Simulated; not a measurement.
# Ga2CdS4, r2SCAN: a self-consistent calculation at fixed positions

Program: an electronic-structure code (development build), plane waves with its own PAW datasets. The cell matches entry 1537372 of the Crystallography Open Database, at 1.037 times its volume per atom.

## Input

Lengths are in Å, energies in eV and positions fractional. Keys for the starting density, mixing and convergence are left out.

```yaml
crystal:
  lattice:
    - [0.0, 5.643949, 0.0]
    - [5.643949, 0.0, 0.0]
    - [2.821975, 2.821975, -5.098381]
  atoms:
    - { symbol: Ga, position: [0.5, 0.5, 0.0] }
    - { symbol: Ga, position: [0.75, 0.25, 0.5] }
    - { symbol: Cd, position: [0.0, 0.0, 0.0] }
    - { symbol: S, position: [0.4, 0.41, 0.72] }
    - { symbol: S, position: [0.59, 0.12, 0.28] }
    - { symbol: S, position: [0.88, 0.87, 0.72] }
    - { symbol: S, position: [0.13, 0.6, 0.28] }
kpoints:
  mp_grid: { grid: [4, 4, 4], shift: [0.0, 0.0, 0.0] }
magnetization:
  spin_polarized: false
scf:
  occupations: { method: cold, width: 0.0468 }
  lower_state_search: "off"
hamiltonian:
  pseudopotentials: { kind: paw }
  xc: r2scan
basis:
  ecutwfc: 500
```

## Result

- Free energy: -19477.7514 eV per cell, -2782.5359 eV per atom (its zero depends on the PAW datasets)
- Energy extrapolated to zero smearing: -19477.7514 eV per cell
- Valence electrons: 70
- k-points at the start of the run: 14
- Spin: not polarised

Electrons near each atom are the smooth valence density's integral over a sphere (radii in Å: Ga 1.40, Cd 1.40, S 1.32). The spheres may overlap, only waves up to 11 Å⁻¹ are summed, and the values aren't ionic charges.

| Atom | Electrons |
|---|---|
| Ga 1 | 12.07 |
| Ga 2 | 12.17 |
| Cd 3 | 18.71 |
| S 4 | 5.35 |
| S 5 | 5.35 |
| S 6 | 5.35 |
| S 7 | 5.35 |

Long-wave Fourier components of the smooth valence density, as its integral over the cell times exp(-iG·r), in electrons:

| h k l | d, Å | Re | Im |
|---|---|---|---|
| 0 0 1 | 5.098 | 13.6 | 0.00 |
| 0 1 0 | 4.938 | 4.84 | -10.5 |
| 1 0 0 | 4.938 | 4.84 | 10.5 |
| 0 1 1 | 4.938 | 4.84 | 10.5 |
| 1 0 1 | 4.938 | 4.84 | -10.5 |
| 1 1 1 | 3.991 | 15.7 | 0.00 |
| 1 -1 0 | 3.991 | 15.7 | 0.00 |
| 1 1 0 | 3.143 | 32.3 | 11.1 |
| 1 1 2 | 3.143 | 32.3 | -11.1 |
| 1 -1 1 | 3.143 | 32.3 | 11.1 |
| 1 -1 -1 | 3.143 | 32.3 | -11.1 |
| 0 1 2 | 2.912 | 5.18 | -8.88 |
| 0 1 -1 | 2.912 | 5.18 | 8.88 |
| 1 0 2 | 2.912 | 5.18 | 8.88 |

This state isn't known to be the ground state.
